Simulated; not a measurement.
# Fe2AlB2, a composed functional: a self-consistent calculation at fixed positions

Program: an electronic-structure code (development build), plane waves with its own PAW datasets. The cell is strained, with displaced atoms. It was generated, and needn't be a real material.

## Input

Lengths are in Å, energies in eV and positions fractional. Keys for the starting density, mixing and convergence are left out.

```yaml
crystal:
  lattice:
    - [2.875195, 0.000339, -0.003752]
    - [1.436958, -5.560754, 0.041506]
    - [0.003668, 0.022531, -2.890023]
  atoms:
    - { symbol: Fe, position: [0.152701, 0.693518, 0.025376] }
    - { symbol: Fe, position: [0.828239, 0.286443, 0.045932] }
    - { symbol: Al, position: [0.525606, 0.986506, 0.485409] }
    - { symbol: B, position: [0.692516, 0.575357, 0.480193] }
    - { symbol: B, position: [0.268737, 0.414901, 0.525904] }
kpoints:
  mp_grid: { grid: [6, 3, 6], shift: [0.5, 0.5, 0.0] }
magnetization:
  spin_polarized: false
scf:
  occupations: { method: gaussian, width: 0.0361 }
  lower_state_search: "off"
hamiltonian:
  pseudopotentials: { kind: paw }
  xc:
    exchange: { pbe: { weight: 1.0, kappa: 0.687, mu: 0.1045 } }
    correlation: { pbe: { weight: 1.0, beta: 0.0472 } }
basis:
  ecutwfc: 420
```

## Result

- Free energy: -9707.3839 eV per cell, -1941.4768 eV per atom (its zero depends on the PAW datasets)
- Energy extrapolated to zero smearing: -9707.3829 eV per cell
- Valence electrons: 41
- k-points at the start of the run: 54
- Spin: not polarised

Electrons near each atom are the smooth valence density's integral over a sphere (radii in Å: Fe 1.40, Al 1.40, B 1.15). The spheres may overlap, only waves up to 11 Å⁻¹ are summed, and the values aren't ionic charges.

| Atom | Electrons |
|---|---|
| Fe 1 | 16.56 |
| Fe 2 | 16.46 |
| Al 3 | 2.50 |
| B 4 | 3.57 |
| B 5 | 3.51 |

Long-wave Fourier components of the smooth valence density, as its integral over the cell times exp(-iG·r), in electrons:

| h k l | d, Å | Re | Im |
|---|---|---|---|
| 0 1 0 | 5.560 | -10.5 | -0.48 |
| 0 0 1 | 2.890 | 18.9 | -5.08 |
| 1 0 0 | 2.784 | 10.5 | 0.69 |
| 1 1 0 | 2.784 | 13.5 | 1.74 |
| 0 2 0 | 2.780 | -16.4 | -2.16 |
| 0 1 -1 | 2.581 | -2.99 | -1.24 |
| 0 1 1 | 2.548 | -5.34 | 1.15 |
| 1 -1 0 | 2.272 | -17.1 | 0.17 |
| 1 2 0 | 2.272 | -15.7 | -2.94 |
| 0 2 -1 | 2.019 | -14.1 | -5.05 |
| 1 0 1 | 2.011 | 9.87 | -1.54 |
| 1 1 -1 | 2.006 | 11.5 | 4.16 |
| 1 1 1 | 2.003 | 10.2 | -1.02 |
| 1 0 -1 | 1.998 | 7.43 | 2.21 |

This state isn't known to be the ground state.
